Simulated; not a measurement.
# Ru3Zr3Si3, PBE: a self-consistent calculation at fixed positions

Program: an electronic-structure code (development build), plane waves with its own PAW datasets. The cell is strained, with displaced atoms. It was generated, and needn't be a real material.

## Input

Lengths are in Å, energies in eV and positions fractional. Keys for the starting density, mixing and convergence are left out.

```yaml
crystal:
  lattice:
    - [3.354481, 5.752556, -0.00713]
    - [-3.300921, 5.721633, 0.055882]
    - [-0.034615, 0.015462, 3.63838]
  atoms:
    - { symbol: Ru, position: [0.256753, 0.752261, 0.988036] }
    - { symbol: Ru, position: [0.743622, 0.008016, 0.999654] }
    - { symbol: Ru, position: [0.004289, 0.240683, 0.008182] }
    - { symbol: Zr, position: [0.576597, 0.426686, 0.492942] }
    - { symbol: Zr, position: [0.419452, 0.00777, 0.499369] }
    - { symbol: Zr, position: [0.005085, 0.579897, 0.49362] }
    - { symbol: Si, position: [0.01259, 0.988994, 0.527225] }
    - { symbol: Si, position: [0.32308, 0.342507, 0.006583] }
    - { symbol: Si, position: [0.660341, 0.672616, 0.978754] }
kpoints:
  mp_grid: { grid: [3, 3, 5], shift: [0.0, 0.5, 0.0] }
magnetization:
  spin_polarized: false
scf:
  occupations: { method: fermi_dirac, width: 0.1488 }
  lower_state_search: "off"
hamiltonian:
  pseudopotentials: { kind: paw }
  xc: pbe
basis:
  ecutwfc: 420
```

## Result

- Free energy: -32103.0203 eV per cell, -3567.0023 eV per atom (its zero depends on the PAW datasets)
- Energy extrapolated to zero smearing: -32102.8388 eV per cell
- Valence electrons: 96
- k-points at the start of the run: 23
- Spin: not polarised

Electrons near each atom are the smooth valence density's integral over a sphere (radii in Å: Ru 1.40, Zr 1.40, Si 1.40). The spheres may overlap, only waves up to 11 Å⁻¹ are summed, and the values aren't ionic charges.

| Atom | Electrons |
|---|---|
| Ru 1 | 15.50 |
| Ru 2 | 15.35 |
| Ru 3 | 15.39 |
| Zr 4 | 10.20 |
| Zr 5 | 10.24 |
| Zr 6 | 10.21 |
| Si 7 | 4.12 |
| Si 8 | 3.98 |
| Si 9 | 3.92 |

Long-wave Fourier components of the smooth valence density, as its integral over the cell times exp(-iG·r), in electrons:

| h k l | d, Å | Re | Im |
|---|---|---|---|
| 1 0 0 | 5.780 | 5.34 | -1.28 |
| 1 1 0 | 5.737 | 7.00 | -0.37 |
| 0 1 0 | 5.733 | 7.25 | -0.46 |
| 0 0 1 | 3.638 | 13.7 | 0.14 |
| 2 1 0 | 3.329 | -14.9 | -9.19 |
| 1 -1 0 | 3.327 | -14.0 | 9.59 |
| 1 2 0 | 3.302 | -13.5 | 8.91 |
| 0 1 1 | 3.101 | 11.5 | 0.15 |
| 1 0 -1 | 3.096 | 10.8 | 0.51 |
| 1 1 1 | 3.084 | 12.4 | 0.05 |
| 1 0 1 | 3.062 | 12.0 | -0.26 |
| 1 1 -1 | 3.060 | 12.7 | -1.67 |
| 0 1 -1 | 3.043 | 14.3 | -1.06 |
| 2 0 0 | 2.890 | 2.45 | -0.96 |

This state isn't known to be the ground state.
